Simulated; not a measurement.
# Cu2B2Gd, r2SCAN: a self-consistent calculation at fixed positions

Program: an electronic-structure code (development build), plane waves with its own PAW datasets. The cell is a known structure type with other elements put in, at an estimated volume. It was generated, and needn't be a real material.

## Input

Lengths are in Å, energies in eV and positions fractional. Keys for the starting density, mixing and convergence are left out.

```yaml
crystal:
  lattice:
    - [0.0, 3.589192, 0.0]
    - [3.589192, 0.0, 0.0]
    - [1.794596, 1.794596, -4.795173]
  atoms:
    - { symbol: Cu, position: [0.75, 0.25, 0.5] }
    - { symbol: Cu, position: [0.25, 0.75, 0.5] }
    - { symbol: B, position: [0.375, 0.375, 0.25] }
    - { symbol: B, position: [0.625, 0.625, 0.75] }
    - { symbol: Gd, position: [0.0, 0.0, 0.0] }
kpoints:
  mp_grid: { grid: [5, 5, 4], shift: [0.5, 0.5, 0.0] }
magnetization:
  spin_polarized: false
scf:
  occupations: { method: fermi_dirac, width: 0.0986 }
  lower_state_search: standard
hamiltonian:
  pseudopotentials: { kind: paw }
  xc: r2scan
basis:
  ecutwfc: 500
```

## Result

- Free energy: -22913.9450 eV per cell, -4582.7890 eV per atom (its zero depends on the PAW datasets)
- Energy extrapolated to zero smearing: -22913.8486 eV per cell
- Valence electrons: 62
- k-points at the start of the run: 33
- Spin: not polarised

Electrons near each atom are the smooth valence density's integral over a sphere (radii in Å: Cu 1.40, B 1.15, Gd 1.40). The spheres may overlap, only waves up to 11 Å⁻¹ are summed, and the values aren't ionic charges.

| Atom | Electrons |
|---|---|
| Cu 1 | 19.16 |
| Cu 2 | 19.16 |
| B 3 | 2.71 |
| B 4 | 2.71 |
| Gd 5 | 15.88 |

Long-wave Fourier components of the smooth valence density, as its integral over the cell times exp(-iG·r), in electrons:

| h k l | d, Å | Re | Im |
|---|---|---|---|
| 0 0 1 | 4.795 | -19.7 | 0.00 |
| 0 1 0 | 3.361 | 9.22 | 0.00 |
| 0 1 1 | 3.361 | 9.23 | 0.00 |
| 1 0 0 | 3.361 | 9.22 | 0.00 |
| 1 0 1 | 3.361 | 9.23 | 0.00 |
| 1 1 1 | 2.538 | -15.8 | 0.00 |
| 1 -1 0 | 2.538 | -15.8 | 0.00 |
| 0 0 2 | 2.398 | 32.3 | 0.00 |
| 0 1 2 | 2.387 | 9.55 | 0.00 |
| 0 1 -1 | 2.387 | 9.54 | 0.00 |
| 1 0 2 | 2.387 | 9.55 | 0.00 |
| 1 0 -1 | 2.387 | 9.54 | 0.00 |
| 1 1 0 | 2.243 | 32.4 | 0.00 |
| 1 1 2 | 2.243 | 32.4 | 0.00 |

This state isn't known to be the ground state.
